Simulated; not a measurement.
# BiKF6Cs2, PBE: a self-consistent calculation at fixed positions

Program: an electronic-structure code (development build), plane waves with its own PAW datasets. The cell is a slab in vacuum. It was generated, and needn't be a real material.

## Input

Lengths are in Å, energies in eV and positions fractional. Keys for the starting density, mixing and convergence are left out.

```yaml
crystal:
  lattice:
    - [6.698042, 0.0, 0.0]
    - [3.357156, -5.756587, 0.0]
    - [0.0, 0.0, 12.938005]
  atoms:
    - { symbol: Bi, position: [0.218165, 0.177923, 0.25704] }
    - { symbol: K, position: [0.557524, 0.5245, 0.05747] }
    - { symbol: F, position: [0.502118, 0.09433, 0.345389] }
    - { symbol: F, position: [0.061433, 0.5076, 0.362318] }
    - { symbol: F, position: [0.864498, 0.382387, 0.156235] }
    - { symbol: F, position: [0.369591, 0.882867, 0.170609] }
    - { symbol: F, position: [0.324308, 0.400213, 0.183521] }
    - { symbol: F, position: [0.04763, 0.085045, 0.349992] }
    - { symbol: Cs, position: [0.58832, 0.526742, 0.371583] }
    - { symbol: Cs, position: [0.879273, 0.874028, 0.14045] }
kpoints:
  mp_grid: { grid: [3, 3, 1], shift: [0.0, 0.5, 0.0] }
magnetization:
  spin_polarized: false
scf:
  occupations: { method: fermi_dirac }
  lower_state_search: "off"
hamiltonian:
  pseudopotentials: { kind: paw }
  xc: pbe
basis:
  ecutwfc: 420
```

## Result

- Free energy: -30132.4338 eV per cell, -3013.2434 eV per atom (its zero depends on the PAW datasets)
- Energy extrapolated to zero smearing: -30132.4334 eV per cell
- Valence electrons: 84
- k-points at the start of the run: 5
- Spin: not polarised

Electrons near each atom are the smooth valence density's integral over a sphere (radii in Å: Bi 1.40, K 1.40, F 0.96, Cs 1.40). The spheres may overlap, only waves up to 11 Å⁻¹ are summed, and the values aren't ionic charges.

| Atom | Electrons |
|---|---|
| Bi 1 | 13.12 |
| K 2 | 7.94 |
| F 3 | 6.72 |
| F 4 | 6.65 |
| F 5 | 6.70 |
| F 6 | 6.75 |
| F 7 | 6.71 |
| F 8 | 6.76 |
| Cs 9 | 6.68 |
| Cs 10 | 6.67 |

Long-wave Fourier components of the smooth valence density, as its integral over the cell times exp(-iG·r), in electrons:

| h k l | d, Å | Re | Im |
|---|---|---|---|
| 0 0 1 | 12.938 | 4.06 | -65.1 |
| 0 0 2 | 6.469 | -24.9 | -1.43 |
| 1 1 0 | 5.793 | -6.55 | -13.8 |
| 1 0 0 | 5.786 | -2.33 | -11.8 |
| 0 1 0 | 5.757 | -4.76 | -15.0 |
| 1 1 1 | 5.287 | -3.40 | 8.27 |
| 1 1 -1 | 5.287 | 17.7 | -11.9 |
| 1 0 1 | 5.282 | -18.9 | 3.08 |
| 1 0 -1 | 5.282 | 8.86 | 4.94 |
| 0 1 1 | 5.260 | -19.7 | 4.52 |
| 0 1 -1 | 5.260 | 10.2 | 6.11 |
| 1 1 2 | 4.316 | 13.0 | -2.11 |
| 1 1 -2 | 4.316 | 15.9 | 11.0 |
| 0 0 3 | 4.313 | 2.66 | -7.10 |

This state isn't known to be the ground state.
